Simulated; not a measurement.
# O2Cl2Ti2, PBE +U: a self-consistent calculation at fixed positions

Program: an electronic-structure code (development build), plane waves with its own PAW datasets. The cell matches entry 1534961 of the Crystallography Open Database, at 1.019 times its volume per atom.

## Input

Lengths are in Å, energies in eV and positions fractional. Keys for the starting density, mixing and convergence are left out.

```yaml
crystal:
  lattice:
    - [3.80970041, 0.0, 0.0]
    - [0.0, 3.38203991, 0.0]
    - [0.0, 0.0, 8.09536181]
  atoms:
    - { symbol: O, position: [0.75, 0.75, 0.9446] }
    - { symbol: O, position: [0.25, 0.25, 0.0554] }
    - { symbol: Cl, position: [0.25, 0.25, 0.66804] }
    - { symbol: Cl, position: [0.75, 0.75, 0.33196] }
    - { symbol: Ti, position: [0.25, 0.75, 0.88068] }
    - { symbol: Ti, position: [0.75, 0.25, 0.11932] }
kpoints:
  mp_grid: { grid: [5, 5, 3], shift: [0.5, 0.0, 0.5] }
magnetization:
  spin_polarized: true
scf:
  occupations: { method: gaussian, width: 0.0517 }
hamiltonian:
  pseudopotentials: { kind: paw }
  xc: pbe
  hubbard:
    projectors: all-electron-ortho-atomic
    sites: [{ species: Ti, l: d, u_eff: 5.96 }]
basis:
  ecutwfc: 420
```

## Result

- Free energy: -8295.0382 eV per cell, -1382.5064 eV per atom (its zero depends on the PAW datasets)
- Energy extrapolated to zero smearing: -8295.0382 eV per cell
- Valence electrons: 50
- k-points at the start of the run: 18
- Spin: collinear
- Total spin moment of the cell: about 2.0 μB

Electrons near each atom are the smooth valence density's integral over a sphere (radii in Å: O 0.95, Cl 1.28, Ti 1.40). The spheres may overlap, only waves up to 11 Å⁻¹ are summed, and the values aren't ionic charges. The spin moments are the program's own, from other spheres that don't overlap.

| Atom | Electrons | Spin moment, μB |
|---|---|---|
| O 1 | 5.82 | -0.02 |
| O 2 | 5.82 | -0.02 |
| Cl 3 | 6.31 | 0.00 |
| Cl 4 | 6.31 | 0.00 |
| Ti 5 | 11.14 | 0.71 |
| Ti 6 | 11.14 | 0.71 |

Long-wave Fourier components of the smooth valence density, as its integral over the cell times exp(-iG·r), in electrons:

| h k l | d, Å | Re | Im |
|---|---|---|---|
| 0 0 1 | 8.095 | 20.5 | 0.00 |
| 0 0 2 | 4.048 | 4.24 | 0.00 |
| 1 0 1 | 3.447 | 14.7 | 0.00 |
| 1 0 -1 | 3.447 | -14.7 | 0.00 |
| 0 1 1 | 3.121 | -6.59 | 0.00 |
| 0 1 -1 | 3.121 | 6.59 | 0.00 |
| 1 0 2 | 2.774 | 2.71 | 0.00 |
| 1 0 -2 | 2.774 | -2.71 | 0.00 |
| 0 0 3 | 2.699 | 2.05 | 0.00 |
| 0 1 2 | 2.595 | -22.6 | 0.00 |
| 0 1 -2 | 2.595 | 22.6 | 0.00 |
| 1 1 0 | 2.529 | -0.79 | 0.00 |
| 1 -1 0 | 2.529 | 0.79 | 0.00 |
| 1 1 1 | 2.414 | 3.81 | 0.00 |

This state isn't known to be the ground state.
